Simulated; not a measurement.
# Pd4Ga4Tm4, PBE: a self-consistent calculation at fixed positions

Program: an electronic-structure code (development build), plane waves with its own PAW datasets. The cell is a known structure type with other elements put in, at an estimated volume. It was generated, and needn't be a real material.

## Input

Lengths are in Å, energies in eV and positions fractional. Keys for the starting density, mixing and convergence are left out.

```yaml
crystal:
  lattice:
    - [6.829149, 0.0, 0.0]
    - [0.0, 4.078849, 0.0]
    - [0.0, 0.0, 7.793124]
  atoms:
    - { symbol: Pd, position: [0.1417, 0.25, 0.0623] }
    - { symbol: Pd, position: [0.3583, 0.75, 0.5623] }
    - { symbol: Pd, position: [0.6417, 0.25, 0.4377] }
    - { symbol: Pd, position: [0.8583, 0.75, 0.9377] }
    - { symbol: Ga, position: [0.2717, 0.25, 0.3741] }
    - { symbol: Ga, position: [0.2283, 0.75, 0.8741] }
    - { symbol: Ga, position: [0.7717, 0.25, 0.1259] }
    - { symbol: Ga, position: [0.7283, 0.75, 0.6259] }
    - { symbol: Tm, position: [0.0348, 0.25, 0.6771] }
    - { symbol: Tm, position: [0.4652, 0.75, 0.1771] }
    - { symbol: Tm, position: [0.5348, 0.25, 0.8229] }
    - { symbol: Tm, position: [0.9652, 0.75, 0.3229] }
kpoints:
  mp_grid: { grid: [3, 5, 3], shift: [0.5, 0.5, 0.0] }
magnetization:
  spin_polarized: false
scf:
  occupations: { method: gaussian, width: 0.0269 }
  lower_state_search: "off"
hamiltonian:
  pseudopotentials: { kind: paw }
  xc: pbe
basis:
  ecutwfc: 420
```

## Result

- Free energy: -94676.8282 eV per cell, -7889.7357 eV per atom (its zero depends on the PAW datasets)
- Energy extrapolated to zero smearing: -94676.8196 eV per cell
- Valence electrons: 216
- k-points at the start of the run: 12
- Spin: not polarised

Electrons near each atom are the smooth valence density's integral over a sphere (radii in Å: Pd 1.40, Ga 1.40, Tm 1.40). The spheres may overlap, only waves up to 11 Å⁻¹ are summed, and the values aren't ionic charges.

| Atom | Electrons |
|---|---|
| Pd 1 | 17.47 |
| Pd 2 | 17.47 |
| Pd 3 | 17.47 |
| Pd 4 | 17.47 |
| Ga 5 | 12.30 |
| Ga 6 | 12.30 |
| Ga 7 | 12.30 |
| Ga 8 | 12.30 |
| Tm 9 | 20.94 |
| Tm 10 | 20.94 |
| Tm 11 | 20.94 |
| Tm 12 | 20.94 |

Long-wave Fourier components of the smooth valence density, as its integral over the cell times exp(-iG·r), in electrons:

| h k l | d, Å | Re | Im |
|---|---|---|---|
| 1 0 1 | 5.136 | 6.02 | 0.00 |
| 1 0 -1 | 5.136 | 6.02 | 0.00 |
| 0 0 2 | 3.897 | -5.09 | 0.00 |
| 0 1 1 | 3.614 | 13.6 | 0.00 |
| 0 1 -1 | 3.614 | -13.6 | 0.00 |
| 2 0 0 | 3.415 | 13.0 | 0.00 |
| 1 0 2 | 3.384 | -1.12 | 0.00 |
| 1 0 -2 | 3.384 | 1.12 | 0.00 |
| 1 1 1 | 3.194 | -2.72 | 0.00 |
| 1 1 -1 | 3.194 | -2.72 | 0.00 |
| 1 -1 1 | 3.194 | 2.72 | 0.00 |
| 1 -1 -1 | 3.194 | 2.72 | 0.00 |
| 2 0 1 | 3.127 | 13.7 | 0.00 |
| 2 0 -1 | 3.127 | -13.7 | 0.00 |

This state isn't known to be the ground state.
